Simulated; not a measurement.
# I2Sb2Se4Mn2, revPBE +U: a self-consistent calculation at fixed positions

Program: an electronic-structure code (development build), plane waves with its own PAW datasets. The cell is strained, with displaced atoms. It was generated, and needn't be a real material.

## Input

Lengths are in Å, energies in eV and positions fractional. Keys for the starting density, mixing and convergence are left out.

```yaml
crystal:
  lattice:
    - [0.03244, 4.131806, -0.115885]
    - [6.807232, -2.012375, -0.223649]
    - [0.656661, 0.291879, -9.96642]
  atoms:
    - { symbol: I, position: [0.335169, 0.71194, 0.930085] }
    - { symbol: I, position: [0.614708, 0.265858, 0.088322] }
    - { symbol: Sb, position: [0.244497, 0.582879, 0.321543] }
    - { symbol: Sb, position: [0.708259, 0.424692, 0.705703] }
    - { symbol: Se, position: [0.06978, 0.156218, 0.73108] }
    - { symbol: Se, position: [0.909312, 0.866879, 0.263717] }
    - { symbol: Se, position: [0.414161, 0.71136, 0.55451] }
    - { symbol: Se, position: [0.65483, 0.273316, 0.43638] }
    - { symbol: Mn, position: [0.013233, 0.996195, 0.499706] }
    - { symbol: Mn, position: [0.961405, 0.021935, 0.003957] }
kpoints:
  mp_grid: { grid: [5, 3, 2], shift: [0.0, 0.5, 0.0] }
magnetization:
  spin_polarized: false
scf:
  occupations: { method: cold, width: 0.1109 }
  lower_state_search: "off"
hamiltonian:
  pseudopotentials: { kind: paw }
  xc: revpbe
  hubbard:
    projectors: all-electron-ortho-atomic
    sites: [{ species: Mn, l: d, u: 5.41, j: 0.7 }]
basis:
  ecutwfc: 420
```

## Result

- Free energy: -57709.8908 eV per cell, -5770.9891 eV per atom (its zero depends on the PAW datasets)
- Energy extrapolated to zero smearing: -57709.8897 eV per cell
- Valence electrons: 158
- k-points at the start of the run: 16
- Spin: not polarised

Electrons near each atom are the smooth valence density's integral over a sphere (radii in Å: I 1.40, Sb 1.40, Se 1.40, Mn 1.40). The spheres may overlap, only waves up to 11 Å⁻¹ are summed, and the values aren't ionic charges.

| Atom | Electrons |
|---|---|
| I 1 | 15.05 |
| I 2 | 15.07 |
| Sb 3 | 12.86 |
| Sb 4 | 12.81 |
| Se 5 | 14.97 |
| Se 6 | 14.92 |
| Se 7 | 14.95 |
| Se 8 | 14.87 |
| Mn 9 | 14.02 |
| Mn 10 | 13.92 |

Eigenvalues of the Hubbard occupation matrices (for one spin):

- Mn 9 3d: 0.07 0.10 0.87 0.93 0.96
- Mn 10 3d: 0.09 0.14 0.67 0.98 0.99

Long-wave Fourier components of the smooth valence density, as its integral over the cell times exp(-iG·r), in electrons:

| h k l | d, Å | Re | Im |
|---|---|---|---|
| 0 0 1 | 9.919 | -13.5 | -2.02 |
| 0 1 0 | 6.790 | 11.5 | -2.91 |
| 0 1 1 | 5.903 | 16.3 | -6.31 |
| 0 1 -1 | 5.345 | -2.90 | 1.64 |
| 0 0 2 | 4.960 | 16.6 | 0.99 |
| 0 1 2 | 4.224 | 1.70 | -0.10 |
| 1 0 0 | 3.960 | 9.60 | 4.40 |
| 1 -1 0 | 3.936 | 9.10 | 7.13 |
| 0 1 -2 | 3.817 | 29.9 | 6.73 |
| 1 0 1 | 3.790 | 8.87 | -1.65 |
| 1 -1 1 | 3.688 | -9.78 | 3.39 |
| 1 -1 -1 | 3.631 | 5.67 | -3.43 |
| 1 0 -1 | 3.575 | -6.32 | 0.63 |
| 0 2 0 | 3.395 | -15.8 | -7.21 |

A later search on this cell and these settings reached a state 15 meV per atom lower, so the state above isn't the ground state.
